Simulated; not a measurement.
# Y3Sb3Pt3Sc3Ru3, PBE: a self-consistent calculation at fixed positions

Program: an electronic-structure code (development build), plane waves with its own PAW datasets. The cell is a stack of two films. It was generated, and needn't be a real material.

## Input

Lengths are in Å, energies in eV and positions fractional. Keys for the starting density, mixing and convergence are left out.

```yaml
crystal:
  lattice:
    - [4.52068, 0.000938, 0.045257]
    - [-2.259528, 3.830351, -0.01252]
    - [0.176249, 0.045455, 17.34784]
  atoms:
    - { symbol: "Y", position: [0.223173, 0.836823, 0.164512] }
    - { symbol: "Y", position: [0.908855, 0.173191, 0.375433] }
    - { symbol: "Y", position: [0.559759, 0.536478, 0.59026] }
    - { symbol: Sb, position: [0.892625, 0.174302, 0.054138] }
    - { symbol: Sb, position: [0.553564, 0.507457, 0.265403] }
    - { symbol: Sb, position: [0.237454, 0.852296, 0.480945] }
    - { symbol: Pt, position: [0.543227, 0.50134, 0.10738] }
    - { symbol: Pt, position: [0.244577, 0.861532, 0.321448] }
    - { symbol: Pt, position: [0.886056, 0.179175, 0.542667] }
    - { symbol: Sc, position: [0.775894, 0.710637, 0.749475] }
    - { symbol: Sc, position: [0.082464, 0.381219, 0.849453] }
    - { symbol: Sc, position: [0.430894, 0.064814, 0.950893] }
    - { symbol: Ru, position: [0.080171, 0.390879, 0.696914] }
    - { symbol: Ru, position: [0.430159, 0.050938, 0.797603] }
    - { symbol: Ru, position: [0.755428, 0.726085, 0.905871] }
kpoints:
  mp_grid: { grid: [5, 5, 1], shift: [0.5, 0.0, 0.5] }
magnetization:
  spin_polarized: false
scf:
  occupations: { method: fermi_dirac }
  lower_state_search: "off"
hamiltonian:
  pseudopotentials: { kind: paw }
  xc: pbe
basis:
  ecutwfc: 420
```

## Result

- Free energy: -92620.5424 eV per cell, -6174.7028 eV per atom (its zero depends on the PAW datasets)
- Energy extrapolated to zero smearing: -92620.4150 eV per cell
- Valence electrons: 213
- k-points at the start of the run: 13
- Spin: not polarised

Electrons near each atom are the smooth valence density's integral over a sphere (radii in Å: Y 1.40, Sb 1.40, Pt 1.40, Sc 1.40, Ru 1.40). The spheres may overlap, only waves up to 11 Å⁻¹ are summed, and the values aren't ionic charges.

| Atom | Electrons |
|---|---|
| Y 1 | 9.19 |
| Y 2 | 9.14 |
| Y 3 | 9.22 |
| Sb 4 | 13.32 |
| Sb 5 | 13.34 |
| Sb 6 | 13.29 |
| Pt 7 | 17.22 |
| Pt 8 | 17.33 |
| Pt 9 | 17.25 |
| Sc 10 | 9.97 |
| Sc 11 | 9.92 |
| Sc 12 | 9.87 |
| Ru 13 | 15.19 |
| Ru 14 | 15.19 |
| Ru 15 | 15.22 |

Long-wave Fourier components of the smooth valence density, as its integral over the cell times exp(-iG·r), in electrons:

| h k l | d, Å | Re | Im |
|---|---|---|---|
| 0 0 1 | 17.345 | 4.85 | 6.91 |
| 0 0 2 | 8.672 | -5.73 | 6.07 |
| 0 0 3 | 5.782 | -10.7 | -2.00 |
| 0 0 4 | 4.336 | 0.40 | -29.4 |
| 1 0 0 | 3.894 | -1.69 | -0.34 |
| 1 -1 0 | 3.892 | -1.28 | 1.35 |
| 0 1 0 | 3.831 | 1.57 | -1.15 |
| 1 0 1 | 3.815 | -30.5 | 26.4 |
| 1 -1 1 | 3.810 | 2.08 | -11.4 |
| 1 -1 -1 | 3.786 | 31.6 | -6.58 |
| 1 0 -1 | 3.783 | -6.79 | 0.11 |
| 0 1 1 | 3.745 | 5.35 | -0.95 |
| 0 1 -1 | 3.736 | -19.0 | 2.30 |
| 1 0 2 | 3.579 | 21.3 | 16.6 |

This state isn't known to be the ground state.
